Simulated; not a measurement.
# FeF6Rb2W, a composed functional: a self-consistent calculation at fixed positions

Program: an electronic-structure code (development build), plane waves with its own PAW datasets. The cell is a known structure type with other elements put in, at an estimated volume. It was generated, and needn't be a real material.

## Input

Lengths are in Å, energies in eV and positions fractional. Keys for the starting density, mixing and convergence are left out.

```yaml
crystal:
  lattice:
    - [0.0, 4.338018, 4.338018]
    - [4.338018, 0.0, 4.338018]
    - [4.338018, 4.338018, 0.0]
  atoms:
    - { symbol: Fe, position: [0.0, 0.0, 0.0] }
    - { symbol: F, position: [0.7843, 0.2157, 0.2157] }
    - { symbol: F, position: [0.2157, 0.7843, 0.2157] }
    - { symbol: F, position: [0.2157, 0.7843, 0.7843] }
    - { symbol: F, position: [0.7843, 0.2157, 0.7843] }
    - { symbol: F, position: [0.2157, 0.2157, 0.7843] }
    - { symbol: F, position: [0.7843, 0.7843, 0.2157] }
    - { symbol: Rb, position: [0.25, 0.25, 0.25] }
    - { symbol: Rb, position: [0.75, 0.75, 0.75] }
    - { symbol: W, position: [0.5, 0.5, 0.5] }
kpoints:
  mp_grid: { grid: [4, 4, 4], shift: [0.0, 0.0, 0.0] }
magnetization:
  spin_polarized: false
scf:
  occupations: { method: fermi_dirac }
  lower_state_search: "off"
hamiltonian:
  pseudopotentials: { kind: paw }
  xc: { exchange: r2scan, correlation: pbesol }
basis:
  ecutwfc: 500
```

## Result

- Free energy: -26337.1865 eV per cell, -2633.7186 eV per atom (its zero depends on the PAW datasets)
- Energy extrapolated to zero smearing: -26337.0094 eV per cell
- Valence electrons: 90
- k-points at the start of the run: 8
- Spin: not polarised

Electrons near each atom are the smooth valence density's integral over a sphere (radii in Å: Fe 1.40, F 0.96, Rb 1.40, W 1.40). The spheres may overlap, only waves up to 11 Å⁻¹ are summed, and the values aren't ionic charges.

| Atom | Electrons |
|---|---|
| Fe 1 | 17.01 |
| F 2 | 6.76 |
| F 3 | 6.76 |
| F 4 | 6.76 |
| F 5 | 6.76 |
| F 6 | 6.76 |
| F 7 | 6.76 |
| Rb 8 | 7.47 |
| Rb 9 | 7.47 |
| W 10 | 11.86 |

Long-wave Fourier components of the smooth valence density, as its integral over the cell times exp(-iG·r), in electrons:

| h k l | d, Å | Re | Im |
|---|---|---|---|
| 0 0 1 | 5.009 | 11.4 | 0.00 |
| 0 1 0 | 5.009 | 11.4 | 0.00 |
| 1 0 0 | 5.009 | 11.4 | 0.00 |
| 1 1 1 | 5.009 | 11.4 | 0.00 |
| 0 1 1 | 4.338 | 25.0 | 0.00 |
| 1 0 1 | 4.338 | 25.0 | 0.00 |
| 1 1 0 | 4.338 | 25.0 | 0.00 |
| 0 1 -1 | 3.067 | 18.4 | 0.00 |
| 1 0 -1 | 3.067 | 18.4 | 0.00 |
| 1 1 2 | 3.067 | 18.4 | 0.00 |
| 1 2 1 | 3.067 | 18.4 | 0.00 |
| 1 -1 0 | 3.067 | 18.4 | 0.00 |
| 2 1 1 | 3.067 | 18.4 | 0.00 |
| 0 1 2 | 2.616 | 2.37 | 0.00 |

This state isn't known to be the ground state.
